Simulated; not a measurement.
# Mg2Si2Ce, r2SCAN: a self-consistent calculation at fixed positions

Program: an electronic-structure code (development build), plane waves with its own PAW datasets. The cell is strained, with displaced atoms. It was generated, and needn't be a real material.

## Input

Lengths are in Å, energies in eV and positions fractional. Keys for the starting density, mixing and convergence are left out.

```yaml
crystal:
  lattice:
    - [4.334593, 0.062198, 0.007279]
    - [0.062198, 4.274646, 0.023542]
    - [0.009874, 0.031935, 5.859146]
  atoms:
    - { symbol: Mg, position: [0.023891, 0.487586, 0.487] }
    - { symbol: Mg, position: [0.522544, 0.998537, 0.481429] }
    - { symbol: Si, position: [0.487323, 0.514084, 0.245345] }
    - { symbol: Si, position: [0.47092, 0.49256, 0.764743] }
    - { symbol: Ce, position: [0.002848, 0.991841, 0.993055] }
kpoints:
  mp_grid: { grid: [4, 4, 3], shift: [0.0, 0.0, 0.5] }
magnetization:
  spin_polarized: false
scf:
  occupations: { method: fermi_dirac }
  lower_state_search: "off"
hamiltonian:
  pseudopotentials: { kind: paw }
  xc: r2scan
basis:
  ecutwfc: 500
```

## Result

- Free energy: -11721.7477 eV per cell, -2344.3495 eV per atom (its zero depends on the PAW datasets)
- Energy extrapolated to zero smearing: -11721.6481 eV per cell
- Valence electrons: 40
- k-points at the start of the run: 26
- Spin: not polarised

Electrons near each atom are the smooth valence density's integral over a sphere (radii in Å: Mg 1.40, Si 1.40, Ce 1.40). The spheres may overlap, only waves up to 11 Å⁻¹ are summed, and the values aren't ionic charges.

| Atom | Electrons |
|---|---|
| Mg 1 | 9.15 |
| Mg 2 | 9.15 |
| Si 3 | 3.34 |
| Si 4 | 3.24 |
| Ce 5 | 9.20 |

Long-wave Fourier components of the smooth valence density, as its integral over the cell times exp(-iG·r), in electrons:

| h k l | d, Å | Re | Im |
|---|---|---|---|
| 0 0 1 | 5.859 | -8.34 | -1.38 |
| 1 0 0 | 4.333 | 2.77 | -0.83 |
| 0 1 0 | 4.273 | 2.76 | -0.09 |
| 1 0 1 | 3.489 | 5.66 | 0.49 |
| 1 0 -1 | 3.479 | 5.22 | -0.60 |
| 0 1 1 | 3.470 | 5.60 | 0.80 |
| 0 1 -1 | 3.435 | 5.17 | 0.81 |
| 1 1 0 | 3.087 | -7.27 | 1.91 |
| 1 -1 0 | 3.000 | -7.39 | 2.71 |
| 0 0 2 | 2.929 | 15.9 | 3.32 |
| 1 1 1 | 2.743 | 17.3 | 0.21 |
| 1 1 -1 | 2.720 | 17.2 | -2.71 |
| 1 -1 -1 | 2.676 | 16.5 | -4.21 |
| 1 -1 1 | 2.664 | 17.0 | -1.32 |

This state isn't known to be the ground state.
